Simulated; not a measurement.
# Ir6Sn5B2Ge, PBE: a self-consistent calculation at fixed positions

Program: an electronic-structure code (development build), plane waves with its own PAW datasets. The cell is a crystal's, with a point defect. It was generated, and needn't be a real material.

## Input

Lengths are in Å, energies in eV and positions fractional. Keys for the starting density, mixing and convergence are left out.

```yaml
crystal:
  lattice:
    - [6.528115, -0.020506, 0.032315]
    - [-3.281816, 5.93133, 0.080618]
    - [0.027422, 0.094826, 5.649206]
  atoms:
    - { symbol: Ir, position: [0.241728, 0.995103, 0.2648] }
    - { symbol: Ir, position: [0.769584, 0.769599, 0.752704] }
    - { symbol: Ir, position: [0.982363, 0.221848, 0.251961] }
    - { symbol: Ir, position: [0.277749, 0.010104, 0.709356] }
    - { symbol: Ir, position: [0.748851, 0.756264, 0.271482] }
    - { symbol: Ir, position: [0.98939, 0.258402, 0.777805] }
    - { symbol: Sn, position: [0.30936, 0.674507, 0.507146] }
    - { symbol: Sn, position: [0.638785, 0.338859, 0.527126] }
    - { symbol: Sn, position: [0.97203, 0.588055, 0.958734] }
    - { symbol: Sn, position: [0.604077, 0.98826, 0.017229] }
    - { symbol: Sn, position: [0.420962, 0.373313, 0.016581] }
    - { symbol: B, position: [0.955044, 0.986708, 0.991919] }
    - { symbol: B, position: [0.030071, 0.006472, 0.496735] }
    - { symbol: Ge, position: [0.396852, 0.410824, 0.626747] }
kpoints:
  mp_grid: { grid: [3, 3, 3], shift: [0.5, 0.0, 0.0] }
magnetization:
  spin_polarized: false
scf:
  occupations: { method: fermi_dirac }
  lower_state_search: "off"
hamiltonian:
  pseudopotentials: { kind: paw }
  xc: pbe
basis:
  ecutwfc: 420
```

## Result

- Free energy: -106329.4624 eV per cell, -7594.9616 eV per atom (its zero depends on the PAW datasets)
- Energy extrapolated to zero smearing: -106329.3732 eV per cell
- Valence electrons: 192
- k-points at the start of the run: 14
- Spin: not polarised

Electrons near each atom are the smooth valence density's integral over a sphere (radii in Å: Ir 1.40, Sn 1.40, B 1.15, Ge 1.40). The spheres may overlap, only waves up to 11 Å⁻¹ are summed, and the values aren't ionic charges.

| Atom | Electrons |
|---|---|
| Ir 1 | 16.45 |
| Ir 2 | 16.55 |
| Ir 3 | 16.27 |
| Ir 4 | 16.51 |
| Ir 5 | 16.27 |
| Ir 6 | 16.38 |
| Sn 7 | 12.54 |
| Sn 8 | 13.01 |
| Sn 9 | 12.50 |
| Sn 10 | 12.63 |
| Sn 11 | 12.68 |
| B 12 | 3.57 |
| B 13 | 3.66 |
| Ge 14 | 14.80 |

Long-wave Fourier components of the smooth valence density, as its integral over the cell times exp(-iG·r), in electrons:

| h k l | d, Å | Re | Im |
|---|---|---|---|
| 0 1 0 | 5.918 | 9.60 | -7.78 |
| 1 -1 0 | 5.732 | 26.3 | -3.97 |
| 1 0 0 | 5.701 | 3.75 | -2.88 |
| 0 0 1 | 5.647 | -1.73 | 11.3 |
| 0 1 1 | 4.155 | 11.1 | -13.5 |
| 1 0 1 | 4.062 | 15.3 | 8.85 |
| 1 -1 -1 | 4.037 | -7.71 | 4.15 |
| 0 1 -1 | 4.019 | 2.21 | 11.7 |
| 1 -1 1 | 4.008 | -1.51 | 6.67 |
| 1 0 -1 | 3.963 | 7.96 | 17.7 |
| 1 -2 0 | 3.386 | -16.5 | -11.4 |
| 1 1 0 | 3.367 | -9.14 | -11.5 |
| 2 -1 0 | 3.264 | -23.7 | 27.5 |
| 0 2 0 | 2.959 | -8.68 | 11.7 |

This state isn't known to be the ground state.
